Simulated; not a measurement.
# Zr4O4S4, r2SCAN: a self-consistent calculation at fixed positions

Program: an electronic-structure code (development build), plane waves with its own PAW datasets. The cell matches entry 9009070 of the Crystallography Open Database, at 1.024 times its volume per atom.

## Input

Lengths are in Å, energies in eV and positions fractional. Keys for the starting density, mixing and convergence are left out.

```yaml
crystal:
  lattice:
    - [5.74096515, 0.0, 0.0]
    - [0.0, 5.74096515, 0.0]
    - [0.0, 0.0, 5.74096515]
  atoms:
    - { symbol: Zr, position: [0.307, 0.307, 0.307] }
    - { symbol: Zr, position: [0.193, 0.693, 0.807] }
    - { symbol: Zr, position: [0.807, 0.193, 0.693] }
    - { symbol: Zr, position: [0.693, 0.807, 0.193] }
    - { symbol: O, position: [0.928, 0.928, 0.928] }
    - { symbol: O, position: [0.572, 0.072, 0.428] }
    - { symbol: O, position: [0.428, 0.572, 0.072] }
    - { symbol: O, position: [0.072, 0.428, 0.572] }
    - { symbol: S, position: [0.572, 0.572, 0.572] }
    - { symbol: S, position: [0.928, 0.428, 0.072] }
    - { symbol: S, position: [0.072, 0.928, 0.428] }
    - { symbol: S, position: [0.428, 0.072, 0.928] }
kpoints:
  mp_grid: { grid: [3, 3, 3], shift: [0.5, 0.5, 0.5] }
magnetization:
  spin_polarized: false
scf:
  occupations: { method: fermi_dirac }
  lower_state_search: "off"
hamiltonian:
  pseudopotentials: { kind: paw }
  xc: r2scan
basis:
  ecutwfc: 500
```

## Result

- Free energy: -22700.1404 eV per cell, -1891.6784 eV per atom (its zero depends on the PAW datasets)
- Energy extrapolated to zero smearing: -22700.1404 eV per cell
- Valence electrons: 96
- k-points at the start of the run: 4
- Spin: not polarised

Electrons near each atom are the smooth valence density's integral over a sphere (radii in Å: Zr 1.40, O 0.95, S 1.32). The spheres may overlap, only waves up to 11 Å⁻¹ are summed, and the values aren't ionic charges.

| Atom | Electrons |
|---|---|
| Zr 1 | 9.99 |
| Zr 2 | 9.99 |
| Zr 3 | 9.99 |
| Zr 4 | 9.99 |
| O 5 | 5.76 |
| O 6 | 5.76 |
| O 7 | 5.76 |
| O 8 | 5.76 |
| S 9 | 5.53 |
| S 10 | 5.53 |
| S 11 | 5.53 |
| S 12 | 5.53 |

Long-wave Fourier components of the smooth valence density, as its integral over the cell times exp(-iG·r), in electrons:

| h k l | d, Å | Re | Im |
|---|---|---|---|
| 0 1 1 | 4.059 | 0.00 | 12.1 |
| 0 1 -1 | 4.059 | 0.00 | 12.1 |
| 1 0 1 | 4.059 | 0.00 | 12.1 |
| 1 0 -1 | 4.059 | 0.00 | -12.1 |
| 1 1 0 | 4.059 | 0.00 | 12.1 |
| 1 -1 0 | 4.059 | 0.00 | 12.1 |
| 1 1 1 | 3.314 | 3.63 | 18.6 |
| 1 1 -1 | 3.314 | 3.63 | -18.6 |
| 1 -1 1 | 3.314 | 3.63 | -18.6 |
| 1 -1 -1 | 3.314 | 3.63 | 18.6 |
| 0 0 2 | 2.870 | 0.52 | 0.00 |
| 0 2 0 | 2.870 | 0.52 | 0.00 |
| 2 0 0 | 2.870 | 0.52 | 0.00 |
| 0 1 2 | 2.567 | 0.00 | 12.5 |

This state isn't known to be the ground state.
